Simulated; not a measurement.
# AuHf, LDA: a self-consistent calculation at fixed positions

Program: an electronic-structure code (development build), plane waves with its own PAW datasets. The cell is a known structure type with other elements put in, then strained and with its atoms displaced. It was generated, and needn't be a real material.

## Input

Lengths are in Å, energies in eV and positions fractional. Keys for the starting density, mixing and convergence are left out.

```yaml
crystal:
  lattice:
    - [3.355302, 0.04994, 0.036212]
    - [0.04994, 3.391734, 0.031962]
    - [0.036212, 0.031962, 3.315162]
  atoms:
    - { symbol: Au, position: [0.387587, 0.348452, 0.535463] }
    - { symbol: Hf, position: [0.92693, 0.011261, 0.991551] }
kpoints:
  mp_grid: { grid: [5, 5, 5], shift: [0.0, 0.5, 0.5] }
magnetization:
  spin_polarized: false
scf:
  occupations: { method: fermi_dirac }
  lower_state_search: "off"
hamiltonian:
  pseudopotentials: { kind: paw }
  xc: lda
basis:
  ecutwfc: 420
```

## Result

- Free energy: -28342.0929 eV per cell, -14171.0464 eV per atom (its zero depends on the PAW datasets)
- Energy extrapolated to zero smearing: -28342.0622 eV per cell
- Valence electrons: 45
- k-points at the start of the run: 63
- Spin: not polarised

Electrons near each atom are the smooth valence density's integral over a sphere (radii in Å: Au 1.40, Hf 1.40). The spheres may overlap, only waves up to 11 Å⁻¹ are summed, and the values aren't ionic charges.

| Atom | Electrons |
|---|---|
| Au 1 | 18.23 |
| Hf 2 | 24.22 |

Long-wave Fourier components of the smooth valence density, as its integral over the cell times exp(-iG·r), in electrons:

| h k l | d, Å | Re | Im |
|---|---|---|---|
| 0 1 0 | 3.390 | 11.2 | -11.9 |
| 1 0 0 | 3.354 | 6.96 | -0.08 |
| 0 0 1 | 3.314 | 6.08 | 3.82 |
| 1 1 0 | 2.420 | 12.8 | 14.8 |
| 0 1 1 | 2.392 | 21.3 | 5.82 |
| 1 0 1 | 2.383 | 20.7 | 11.3 |
| 1 -1 0 | 2.350 | 21.0 | 5.06 |
| 0 1 -1 | 2.348 | 17.6 | 6.45 |
| 1 0 -1 | 2.333 | 18.4 | 12.7 |
| 1 1 1 | 1.982 | 9.98 | -1.61 |
| 1 1 -1 | 1.928 | 13.0 | -2.31 |
| 1 -1 1 | 1.919 | 3.94 | 9.29 |
| 1 -1 -1 | 1.915 | 3.84 | 5.43 |
| 0 2 0 | 1.695 | 7.90 | 3.33 |

This state isn't known to be the ground state.
